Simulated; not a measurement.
# In2Co4, PBE with spin-orbit coupling: a self-consistent calculation at fixed positions

Program: an electronic-structure code (development build), plane waves with its own PAW datasets. The cell is a known structure type with other elements put in, then strained and with its atoms displaced. It was generated, and needn't be a real material.

## Input

Lengths are in Å, energies in eV and positions fractional. Keys for the starting density, mixing and convergence are left out.

```yaml
crystal:
  lattice:
    - [4.177359, -0.006291, -0.02311]
    - [-2.094128, 3.63817, -0.048314]
    - [-0.029133, -0.087149, 5.159536]
  atoms:
    - { symbol: In, position: [0.319948, 0.640459, 0.231013] }
    - { symbol: In, position: [0.669223, 0.330602, 0.728518] }
    - { symbol: Co, position: [0.281875, 0.686376, 0.841277], spin: 3, spin_axis: [-0.00565, -0.01689, 0.99984] }
    - { symbol: Co, position: [0.69276, 0.301373, 0.300186], spin: 3, spin_axis: [-0.00565, -0.01689, 0.99984] }
    - { symbol: Co, position: [0.987188, 0.982983, 0.963758], spin: 3, spin_axis: [-0.00565, -0.01689, 0.99984] }
    - { symbol: Co, position: [0.983177, 0.020589, 0.520834], spin: 3, spin_axis: [-0.00565, -0.01689, 0.99984] }
kpoints:
  mp_grid: { grid: [5, 5, 4], shift: [0.5, 0.0, 0.0] }
magnetization:
  noncollinear: true
  spin_orbit: true
scf:
  occupations: { method: fermi_dirac }
hamiltonian:
  pseudopotentials: { kind: paw_fr }
  xc: pbe
basis:
  ecutwfc: 420
```

## Result

- Free energy: -31699.9711 eV per cell, -5283.3285 eV per atom (its zero depends on the PAW datasets)
- Energy extrapolated to zero smearing: -31699.8418 eV per cell
- Valence electrons: 94
- k-points at the start of the run: 100
- Spin: spinor wavefunctions
- Total spin moment of the cell: about (0.6, -0.1, 4.3) μB

Electrons near each atom are the smooth valence density's integral over a sphere (radii in Å: In 1.40, Co 1.39). The spheres may overlap, only waves up to 11 Å⁻¹ are summed, and the values aren't ionic charges. The spin moments are the program's own, under a smooth weight round each atom that overlaps its neighbours', so an atom can show some of a neighbour's spin and they needn't add up to the total.

| Atom | Electrons | Spin moment (x, y, z), μB |
|---|---|---|
| In 1 | 12.28 | 0.00, 0.00, 0.00 |
| In 2 | 12.16 | 0.00, 0.00, -0.01 |
| Co 3 | 17.55 | 0.11, -0.01, 0.84 |
| Co 4 | 17.17 | 0.12, -0.02, 0.83 |
| Co 5 | 16.90 | 0.19, -0.03, 1.39 |
| Co 6 | 16.78 | 0.19, -0.03, 1.29 |

Long-wave Fourier components of the smooth valence density, as its integral over the cell times exp(-iG·r), in electrons:

| h k l | d, Å | Re | Im |
|---|---|---|---|
| 0 0 1 | 5.157 | 3.11 | 3.72 |
| 0 1 0 | 3.634 | 7.70 | -1.58 |
| 1 -1 0 | 3.627 | -3.44 | 2.42 |
| 1 0 0 | 3.616 | 11.8 | 1.67 |
| 0 1 -1 | 3.018 | 7.22 | 9.37 |
| 1 0 -1 | 2.998 | -7.97 | -18.7 |
| 1 -1 1 | 2.976 | -3.09 | 9.06 |
| 1 -1 -1 | 2.957 | -1.58 | 0.51 |
| 1 0 1 | 2.925 | 7.88 | -6.24 |
| 0 1 1 | 2.925 | -10.6 | 19.6 |
| 0 0 2 | 2.579 | -5.16 | 16.3 |
| 0 1 -2 | 2.137 | 32.3 | 6.33 |
| 1 0 -2 | 2.126 | 23.3 | -0.76 |
| 1 -1 2 | 2.108 | 31.9 | -4.54 |

This state isn't known to be the ground state.
